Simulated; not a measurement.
# ReO2Cu, PBEsol: a self-consistent calculation at fixed positions

Program: an electronic-structure code (development build), plane waves with its own PAW datasets. The cell is a known structure type with other elements put in, at an estimated volume. It was generated, and needn't be a real material.

## Input

Lengths are in Å, energies in eV and positions fractional. Keys for the starting density, mixing and convergence are left out.

```yaml
crystal:
  lattice:
    - [3.03688405, 0.0, 0.0]
    - [-1.51844203, 2.63002039, 0.0]
    - [0.0, -1.75334361, 5.34650978]
  atoms:
    - { symbol: Re, position: [0.5, 0.0, 0.5], spin: 2, spin_axis: [1.0, 0.0, 0.0] }
    - { symbol: O, position: [0.1061, 0.2122, 0.3183] }
    - { symbol: O, position: [0.8939, 0.7878, 0.6817] }
    - { symbol: Cu, position: [0.0, 0.0, 0.0], spin: 1, spin_axis: [1.0, 0.0, 0.0] }
kpoints:
  mp_grid: { grid: [7, 7, 4], shift: [0.0, 0.5, 0.5] }
magnetization:
  noncollinear: true
  spin_orbit: false
  spin_spiral: { q: [0.142857, 0.0, 0.0] }
scf:
  occupations: { method: fermi_dirac, width: 0.1433 }
hamiltonian:
  pseudopotentials: { kind: paw }
  xc: pbesol
basis:
  ecutwfc: 420
```

## Result

- Free energy: -18443.7546 eV per cell, -4610.9386 eV per atom (its zero depends on the PAW datasets)
- Energy extrapolated to zero smearing: -18443.6643 eV per cell
- Valence electrons: 46
- k-points at the start of the run: 98
- Spin: spinor wavefunctions

Electrons near each atom are the smooth valence density's integral over a sphere (radii in Å: Re 1.40, O 0.95, Cu 1.40). The spheres may overlap, only waves up to 11 Å⁻¹ are summed, and the values aren't ionic charges. The spin moments are the program's own, under a smooth weight round each atom that overlaps its neighbours', so an atom can show some of a neighbour's spin and they needn't add up to the total. Each is in the spiral's frame at its atom.

| Atom | Electrons | Spin moment (x, y, z), μB |
|---|---|---|
| Re 1 | 14.54 | 0.78, 0.00, 0.00 |
| O 2 | 5.97 | 0.21, 0.01, 0.00 |
| O 3 | 5.97 | 0.21, -0.01, 0.00 |
| Cu 4 | 19.82 | 0.03, 0.00, 0.00 |

Long-wave Fourier components of the smooth valence density, as its integral over the cell times exp(-iG·r), in electrons:

| h k l | d, Å | Re | Im |
|---|---|---|---|
| 0 0 1 | 5.346 | 0.64 | 0.00 |
| 0 0 2 | 2.673 | 15.7 | 0.00 |
| 0 1 -1 | 2.595 | 12.7 | 0.00 |
| 1 0 0 | 2.595 | 12.7 | 0.00 |
| 1 -1 0 | 2.595 | 12.7 | 0.00 |
| 0 1 0 | 2.499 | 21.7 | 0.00 |
| 1 0 -1 | 2.499 | 21.7 | 0.00 |
| 1 -1 1 | 2.499 | 21.7 | 0.00 |
| 0 1 -2 | 2.199 | 11.7 | 0.00 |
| 1 0 1 | 2.199 | 11.7 | 0.00 |
| 1 -1 -1 | 2.199 | 11.7 | 0.00 |
| 0 1 1 | 2.034 | 0.77 | 0.00 |
| 1 -1 2 | 2.034 | 0.77 | 0.00 |
| 1 0 -2 | 2.034 | 0.77 | 0.00 |

This state isn't known to be the ground state.
